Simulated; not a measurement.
# Mn2N2, PBE +U: a self-consistent calculation at fixed positions

Program: an electronic-structure code (development build), plane waves with its own PAW datasets. The cell is a known structure type with other elements put in, at an estimated volume. It was generated, and needn't be a real material.

## Input

Lengths are in Å, energies in eV and positions fractional. Keys for the starting density, mixing and convergence are left out.

```yaml
crystal:
  lattice:
    - [4.17151499, 2.0857575, 2.0857575]
    - [2.0857575, 4.17151499, 2.0857575]
    - [2.0857575, 2.0857575, 4.17151499]
  atoms:
    - { symbol: Mn, position: [0.0, 0.0, 0.0], spin: 4.0 }
    - { symbol: Mn, position: [0.5, 0.5, 0.5], spin: 4.0 }
    - { symbol: "N", position: [0.25, 0.25, 0.25] }
    - { symbol: "N", position: [0.75, 0.75, 0.75] }
kpoints:
  mp_grid: { grid: [7, 7, 7], shift: [0.5, 0.5, 0.5] }
magnetization:
  spin_polarized: true
scf:
  occupations: { method: gaussian, width: 0.0351 }
hamiltonian:
  pseudopotentials: { kind: paw }
  xc: pbe
  hubbard:
    projectors: all-electron-ortho-atomic
    sites: [{ species: Mn, l: d, u_eff: 4.18 }]
basis:
  ecutwfc: 420
```

## Result

- Free energy: -8561.9987 eV per cell, -2140.4997 eV per atom (its zero depends on the PAW datasets)
- Energy extrapolated to zero smearing: -8561.9984 eV per cell
- Valence electrons: 40
- k-points at the start of the run: 44
- Spin: collinear
- Total spin moment of the cell: about 8.0 μB

Electrons near each atom are the smooth valence density's integral over a sphere (radii in Å: Mn 1.40, N 1.02). The spheres may overlap, only waves up to 11 Å⁻¹ are summed, and the values aren't ionic charges. The spin moments are the program's own, from other spheres that don't overlap.

| Atom | Electrons | Spin moment, μB |
|---|---|---|
| Mn 1 | 14.96 | 3.66 |
| Mn 2 | 14.96 | 3.66 |
| N 3 | 5.01 | -0.14 |
| N 4 | 5.01 | -0.14 |

Long-wave Fourier components of the smooth valence density, as its integral over the cell times exp(-iG·r), in electrons:

| h k l | d, Å | Re | Im |
|---|---|---|---|
| 2 2 2 | 2.408 | 12.2 | 0.00 |
| 1 0 1 | 2.408 | 12.2 | 0.00 |
| 1 1 0 | 2.408 | 12.2 | 0.00 |
| 0 1 1 | 2.408 | 12.2 | 0.00 |
| 1 1 2 | 2.086 | 20.2 | 0.00 |
| 1 2 1 | 2.086 | 20.2 | 0.00 |
| 2 1 1 | 2.086 | 20.2 | 0.00 |
| 2 3 3 | 1.475 | 12.1 | 0.00 |
| 3 2 3 | 1.475 | 12.1 | 0.00 |
| 3 3 2 | 1.475 | 12.1 | 0.00 |
| 0 1 -1 | 1.475 | 12.1 | 0.00 |
| 1 0 -1 | 1.475 | 12.1 | 0.00 |
| 1 -1 0 | 1.475 | 12.1 | 0.00 |
| 4 3 3 | 1.258 | 6.53 | 0.00 |

This state isn't known to be the ground state.
